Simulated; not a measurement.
# NaO2Rh, a composed functional: a self-consistent calculation at fixed positions

Program: an electronic-structure code (development build), plane waves with its own PAW datasets. The cell matches entry 1540092 of the Crystallography Open Database, at 0.973 times its volume per atom.

## Input

Lengths are in Å, energies in eV and positions fractional. Keys for the starting density, mixing and convergence are left out.

```yaml
crystal:
  lattice:
    - [3.068528, 0.0, 0.0]
    - [-1.534264, 2.657426, 0.0]
    - [0.0, -1.771614, 5.12808]
  atoms:
    - { symbol: Na, position: [0.0, 0.0, 0.0] }
    - { symbol: O, position: [0.234, 0.468, 0.702] }
    - { symbol: O, position: [0.766, 0.532, 0.298] }
    - { symbol: Rh, position: [0.5, 0.0, 0.5], spin: 1.0 }
kpoints:
  mp_grid: { grid: [4, 4, 2], shift: [0, 0, 0] }
magnetization:
  spin_polarized: true
scf:
  occupations: { method: fermi_dirac }
hamiltonian:
  pseudopotentials: { kind: paw }
  xc:
    exchange: pbe
    correlation: pbe
    exx: { coeff: 0.204, omega: 0.162 }
basis:
  ecutwfc: 420
```

## Result

The hybrid ran on the mesh above. Its free energy and density were then corrected to a 7×7×4 mesh, by adding the change that a PBE run showed between the two meshes.

- Free energy: -9025.3742 eV per cell, -2256.3436 eV per atom (its zero depends on the PAW datasets)
- Valence electrons: 38
- k-points at the start of the run: 14
- Spin: collinear, with every site's spin moment under 0.01 μB

Electrons near each atom are the smooth valence density's integral over a sphere (radii in Å: Na 1.40, O 0.95, Rh 1.40). The spheres may overlap, only waves up to 11 Å⁻¹ are summed, and the values aren't ionic charges.

| Atom | Electrons |
|---|---|
| Na 1 | 8.56 |
| O 2 | 5.74 |
| O 3 | 5.74 |
| Rh 4 | 16.70 |

Long-wave Fourier components of the smooth valence density, as its integral over the cell times exp(-iG·r), in electrons:

| h k l | d, Å | Re | Im |
|---|---|---|---|
| 0 0 1 | 5.128 | -9.55 | 0.00 |
| 0 1 -1 | 2.619 | -2.32 | 0.00 |
| 1 0 0 | 2.619 | -2.32 | 0.00 |
| 1 -1 0 | 2.619 | -2.32 | 0.00 |
| 0 0 2 | 2.564 | 8.74 | 0.00 |
| 0 1 0 | 2.512 | 7.47 | 0.00 |
| 1 0 -1 | 2.512 | 7.47 | 0.00 |
| 1 -1 1 | 2.512 | 7.47 | 0.00 |
| 0 1 -2 | 2.186 | 19.5 | 0.00 |
| 1 0 1 | 2.186 | 19.5 | 0.00 |
| 1 -1 -1 | 2.186 | 19.5 | 0.00 |
| 0 1 1 | 2.011 | 1.44 | 0.00 |
| 1 0 -2 | 2.011 | 1.44 | 0.00 |
| 1 -1 2 | 2.011 | 1.44 | 0.00 |

This state isn't known to be the ground state.
